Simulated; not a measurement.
# Mn2S2Co2O2, PBE with spin-orbit coupling: a self-consistent calculation at fixed positions

Program: an electronic-structure code (development build), plane waves with its own PAW datasets. The cell is a known structure type with other elements put in, at an estimated volume. It was generated, and needn't be a real material.

## Input

Lengths are in Å, energies in eV and positions fractional. Keys for the starting density, mixing and convergence are left out.

```yaml
crystal:
  lattice:
    - [3.805803, 0.0, 0.0]
    - [0.0, 3.805803, 0.0]
    - [0.0, 0.0, 8.60859]
  atoms:
    - { symbol: Mn, position: [0.75, 0.25, 0.5], spin: 4.5, spin_axis: [0.0, 0.0, 1.0] }
    - { symbol: Mn, position: [0.25, 0.75, 0.5], spin: -4.5, spin_axis: [0.0, 0.0, 1.0] }
    - { symbol: S, position: [0.25, 0.25, 0.3442] }
    - { symbol: S, position: [0.75, 0.75, 0.6558] }
    - { symbol: Co, position: [0.25, 0.75, 0.0], spin: 3, spin_axis: [0.0, 0.0, 1.0] }
    - { symbol: Co, position: [0.75, 0.25, 0.0], spin: -3, spin_axis: [0.0, 0.0, 1.0] }
    - { symbol: O, position: [0.25, 0.25, 0.9256] }
    - { symbol: O, position: [0.75, 0.75, 0.0744] }
kpoints:
  mp_grid: { grid: [5, 5, 2], shift: [0.0, 0.0, 0.5] }
magnetization:
  noncollinear: true
  spin_orbit: true
scf:
  occupations: { method: fermi_dirac, width: 0.013 }
hamiltonian:
  pseudopotentials: { kind: paw_fr }
  xc: pbe
basis:
  ecutwfc: 420
```

## Result

- Free energy: -20988.5879 eV per cell, -2623.5735 eV per atom (its zero depends on the PAW datasets)
- Energy extrapolated to zero smearing: -20988.5879 eV per cell
- Valence electrons: 88
- k-points at the start of the run: 9
- Spin: spinor wavefunctions
- Total spin moment of the cell: about (0.0, 0.0, 0.0) μB

Electrons near each atom are the smooth valence density's integral over a sphere (radii in Å: Mn 1.40, S 1.32, Co 1.39, O 0.95). The spheres may overlap, only waves up to 11 Å⁻¹ are summed, and the values aren't ionic charges. The spin moments are the program's own, under a smooth weight round each atom that overlaps its neighbours', so an atom can show some of a neighbour's spin and they needn't add up to the total.

| Atom | Electrons | Spin moment (x, y, z), μB |
|---|---|---|
| Mn 1 | 14.67 | 0.00, 0.00, 3.15 |
| Mn 2 | 14.67 | 0.00, 0.00, -3.15 |
| S 3 | 5.51 | 0.00, 0.00, 0.00 |
| S 4 | 5.51 | 0.00, 0.00, 0.00 |
| Co 5 | 16.69 | 0.00, 0.00, 2.21 |
| Co 6 | 16.69 | 0.00, 0.00, -2.21 |
| O 7 | 5.67 | 0.00, 0.00, 0.00 |
| O 8 | 5.67 | 0.00, 0.00, 0.00 |

Long-wave Fourier components of the smooth valence density, as its integral over the cell times exp(-iG·r), in electrons:

| h k l | d, Å | Re | Im |
|---|---|---|---|
| 0 0 1 | 8.609 | 8.36 | 0.00 |
| 0 0 2 | 4.304 | 56.3 | 0.00 |
| 0 1 1 | 3.481 | -0.94 | 0.00 |
| 0 1 -1 | 3.481 | 0.94 | 0.00 |
| 1 0 1 | 3.481 | -0.94 | 0.00 |
| 1 0 -1 | 3.481 | 0.94 | 0.00 |
| 0 0 3 | 2.869 | 10.2 | 0.00 |
| 0 1 2 | 2.851 | 11.4 | 0.00 |
| 0 1 -2 | 2.851 | -11.4 | 0.00 |
| 1 0 2 | 2.851 | 11.4 | 0.00 |
| 1 0 -2 | 2.851 | -11.4 | 0.00 |
| 1 1 0 | 2.691 | 30.2 | 0.00 |
| 1 -1 0 | 2.691 | -30.2 | 0.00 |
| 1 1 1 | 2.568 | -0.66 | 0.00 |

A later search on this cell and these settings reached a state 35 meV per atom lower, so the state above isn't the ground state.
